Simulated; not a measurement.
# Ge2Hf2O8, PBE: a self-consistent calculation at fixed positions

Program: an electronic-structure code (development build), plane waves with its own PAW datasets. The cell is strained, with displaced atoms. It was generated, and needn't be a real material.

## Input

Lengths are in Å, energies in eV and positions fractional. Keys for the starting density, mixing and convergence are left out.

```yaml
crystal:
  lattice:
    - [-0.011689, 4.919449, 0.015462]
    - [4.883773, -0.011689, -0.001485]
    - [2.437645, 2.437189, -5.339125]
  atoms:
    - { symbol: Ge, position: [0.000353, 0.992794, 0.986395] }
    - { symbol: Ge, position: [0.755017, 0.234915, 0.510322] }
    - { symbol: Hf, position: [0.503479, 0.502843, 0.0028] }
    - { symbol: Hf, position: [0.247467, 0.770106, 0.511802] }
    - { symbol: O, position: [0.265392, 0.359698, 0.827637] }
    - { symbol: O, position: [0.101047, 0.185036, 0.330394] }
    - { symbol: O, position: [0.915694, 0.823384, 0.829905] }
    - { symbol: O, position: [0.5619, 0.498449, 0.333562] }
    - { symbol: O, position: [0.497025, 0.904564, 0.66699] }
    - { symbol: O, position: [0.647285, 0.098478, 0.176177] }
    - { symbol: O, position: [0.855473, 0.431634, 0.663905] }
    - { symbol: O, position: [0.190391, 0.748778, 0.163532] }
kpoints:
  mp_grid: { grid: [4, 4, 4], shift: [0.5, 0.5, 0.0] }
magnetization:
  spin_polarized: false
scf:
  occupations: { method: fermi_dirac }
  lower_state_search: "off"
hamiltonian:
  pseudopotentials: { kind: paw }
  xc: pbe
basis:
  ecutwfc: 420
```

## Result

- Free energy: -44581.9245 eV per cell, -3715.1604 eV per atom (its zero depends on the PAW datasets)
- Energy extrapolated to zero smearing: -44581.9245 eV per cell
- Valence electrons: 128
- k-points at the start of the run: 32
- Spin: not polarised

Electrons near each atom are the smooth valence density's integral over a sphere (radii in Å: Ge 1.40, Hf 1.40, O 0.95). The spheres may overlap, only waves up to 11 Å⁻¹ are summed, and the values aren't ionic charges.

| Atom | Electrons |
|---|---|
| Ge 1 | 14.43 |
| Ge 2 | 14.74 |
| Hf 3 | 24.06 |
| Hf 4 | 24.04 |
| O 5 | 5.75 |
| O 6 | 5.84 |
| O 7 | 5.92 |
| O 8 | 5.74 |
| O 9 | 5.87 |
| O 10 | 5.75 |
| O 11 | 5.79 |
| O 12 | 5.76 |

Long-wave Fourier components of the smooth valence density, as the integral over the cell of the density times exp(-iG·r), in electrons:

| h k l | d, Å | Re | Im |
|---|---|---|---|
| 0 0 1 | 5.346 | -0.44 | 2.91 |
| 1 0 0 | 4.480 | -8.91 | -9.66 |
| 1 0 1 | 4.458 | -9.31 | 11.5 |
| 0 1 1 | 4.443 | -14.6 | -5.65 |
| 0 1 0 | 4.441 | -6.45 | 9.14 |
| 1 -1 0 | 3.474 | -0.52 | -1.18 |
| 1 1 1 | 3.458 | 0.94 | 3.35 |
| 1 -1 -1 | 2.920 | 51.7 | 1.11 |
| 1 1 0 | 2.909 | 51.4 | -0.80 |
| 1 -1 1 | 2.907 | 51.5 | -0.92 |
| 1 1 2 | 2.898 | 50.1 | -4.99 |
| 1 0 -1 | 2.895 | -4.29 | 1.09 |
| 0 1 2 | 2.880 | 1.51 | 5.43 |
| 0 1 -1 | 2.878 | -3.98 | -2.96 |

This state isn't known to be the ground state.
